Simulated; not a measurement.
# Ag3Si3Tb3, PBE: a self-consistent calculation at fixed positions

Program: an electronic-structure code (development build), plane waves with its own PAW datasets. The cell is a known structure type with other elements put in, at an estimated volume. It was generated, and needn't be a real material.

## Input

Lengths are in Å, energies in eV and positions fractional. Keys for the starting density, mixing and convergence are left out.

```yaml
crystal:
  lattice:
    - [7.19230178, 0.0, 0.0]
    - [-3.59615038, 6.22871781, 0.0]
    - [0.0, 0.0, 4.27263392]
  atoms:
    - { symbol: Ag, position: [0.25, 0.0, 0.0] }
    - { symbol: Ag, position: [0.75, 0.75, 0.0] }
    - { symbol: Ag, position: [0.0, 0.25, 0.0] }
    - { symbol: Si, position: [0.3333, 0.6667, 0.0] }
    - { symbol: Si, position: [0.6667, 0.3333, 0.0] }
    - { symbol: Si, position: [0.0, 0.0, 0.5] }
    - { symbol: Tb, position: [0.587, 0.0, 0.5] }
    - { symbol: Tb, position: [0.413, 0.413, 0.5] }
    - { symbol: Tb, position: [0.0, 0.587, 0.5] }
kpoints:
  mp_grid: { grid: [3, 3, 4], shift: [0.0, 0.0, 0.0] }
magnetization:
  spin_polarized: true
scf:
  occupations: { method: fermi_dirac }
hamiltonian:
  pseudopotentials: { kind: paw }
  xc: pbe
basis:
  ecutwfc: 420
```

## Result

- Free energy: -54515.4087 eV per cell, -6057.2676 eV per atom (its zero depends on the PAW datasets)
- Energy extrapolated to zero smearing: -54515.0874 eV per cell
- Valence electrons: 126
- k-points at the start of the run: 12
- Spin: collinear
- Total spin moment of the cell: about 17.8 μB

Electrons near each atom are the smooth valence density's integral over a sphere (radii in Å: Ag 1.40, Si 1.40, Tb 1.40). The spheres may overlap, only waves up to 11 Å⁻¹ are summed, and the values aren't ionic charges. The spin moments are the program's own, from other spheres that don't overlap.

| Atom | Electrons | Spin moment, μB |
|---|---|---|
| Ag 1 | 18.10 | 0.00 |
| Ag 2 | 18.10 | 0.00 |
| Ag 3 | 18.10 | 0.00 |
| Si 4 | 3.30 | -0.02 |
| Si 5 | 3.30 | -0.02 |
| Si 6 | 3.23 | -0.01 |
| Tb 7 | 16.72 | 5.86 |
| Tb 8 | 16.72 | 5.86 |
| Tb 9 | 16.72 | 5.86 |

Long-wave Fourier components of the smooth valence density, as its integral over the cell times exp(-iG·r), in electrons:

| h k l | d, Å | Re | Im |
|---|---|---|---|
| 1 0 0 | 6.229 | 5.41 | 0.00 |
| 0 1 0 | 6.229 | 5.41 | 0.00 |
| 1 -1 0 | 6.229 | 5.41 | 0.00 |
| 0 0 1 | 4.273 | 5.22 | 0.00 |
| 1 1 0 | 3.596 | -25.3 | -3.16 |
| 2 -1 0 | 3.596 | -25.3 | 3.16 |
| 1 -2 0 | 3.596 | -25.3 | -3.16 |
| 1 0 1 | 3.523 | 19.9 | 0.00 |
| 1 0 -1 | 3.523 | 19.9 | 0.00 |
| 0 1 1 | 3.523 | 19.9 | 0.00 |
| 0 1 -1 | 3.523 | 19.9 | 0.00 |
| 1 -1 1 | 3.523 | 19.9 | 0.00 |
| 1 -1 -1 | 3.523 | 19.9 | 0.00 |
| 2 0 0 | 3.114 | 9.62 | 0.00 |

This state isn't known to be the ground state. An open f shell has many self-consistent states, and a run often ends in a higher one.
